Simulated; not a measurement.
# Be2As2, r2SCAN: a self-consistent calculation at fixed positions

Program: an electronic-structure code (development build), plane waves with its own PAW datasets. The cell is disordered. It was generated, and needn't be a real material.

## Input

Lengths are in Å, energies in eV and positions fractional. Keys for the starting density, mixing and convergence are left out.

```yaml
crystal:
  lattice:
    - [4.704605, -0.546653, 0.016573]
    - [0.798979, 3.734609, 0.472695]
    - [-0.033476, 0.083153, 3.145225]
  atoms:
    - { symbol: Be, position: [0.703215, 0.283093, 0.65817] }
    - { symbol: Be, position: [0.162889, 0.007872, 0.60792] }
    - { symbol: As, position: [0.046765, 0.546277, 0.146907] }
    - { symbol: As, position: [0.531002, 0.804813, 0.151664] }
kpoints:
  mp_grid: { grid: [4, 5, 6], shift: [0.0, 0.5, 0.5] }
magnetization:
  spin_polarized: false
scf:
  occupations: { method: methfessel_paxton, width: 0.2323 }
  lower_state_search: "off"
hamiltonian:
  pseudopotentials: { kind: paw }
  xc: r2scan
basis:
  ecutwfc: 500
```

## Result

- Free energy: -9913.4868 eV per cell, -2478.3717 eV per atom (its zero depends on the PAW datasets)
- Energy extrapolated to zero smearing: -9913.4867 eV per cell
- Valence electrons: 34
- k-points at the start of the run: 60
- Spin: not polarised

Electrons near each atom are the smooth valence density's integral over a sphere (radii in Å: Be 1.31, As 1.40). The spheres may overlap, only waves up to 11 Å⁻¹ are summed, and the values aren't ionic charges.

| Atom | Electrons |
|---|---|
| Be 1 | 1.70 |
| Be 2 | 1.91 |
| As 3 | 14.23 |
| As 4 | 14.26 |

Long-wave Fourier components of the smooth valence density, as its integral over the cell times exp(-iG·r), in electrons:

| h k l | d, Å | Re | Im |
|---|---|---|---|
| 1 0 0 | 4.714 | 0.00 | -1.09 |
| 0 1 0 | 3.789 | -6.37 | 13.2 |
| 0 0 1 | 3.112 | 11.4 | -15.8 |
| 1 1 0 | 3.104 | -13.0 | -3.60 |
| 1 -1 0 | 2.822 | -11.2 | 9.08 |
| 1 0 -1 | 2.627 | 0.74 | -0.92 |
| 0 1 1 | 2.601 | 5.58 | 11.2 |
| 1 0 1 | 2.568 | -0.76 | -0.10 |
| 2 0 0 | 2.357 | 14.6 | -8.04 |
| 1 1 1 | 2.323 | -8.82 | 7.93 |
| 0 1 -1 | 2.247 | -11.1 | 1.82 |
| 1 -1 -1 | 2.234 | -12.0 | -2.57 |
| 2 1 0 | 2.095 | 0.22 | 11.4 |
| 1 1 -1 | 2.091 | -4.07 | -9.25 |

This state isn't known to be the ground state.
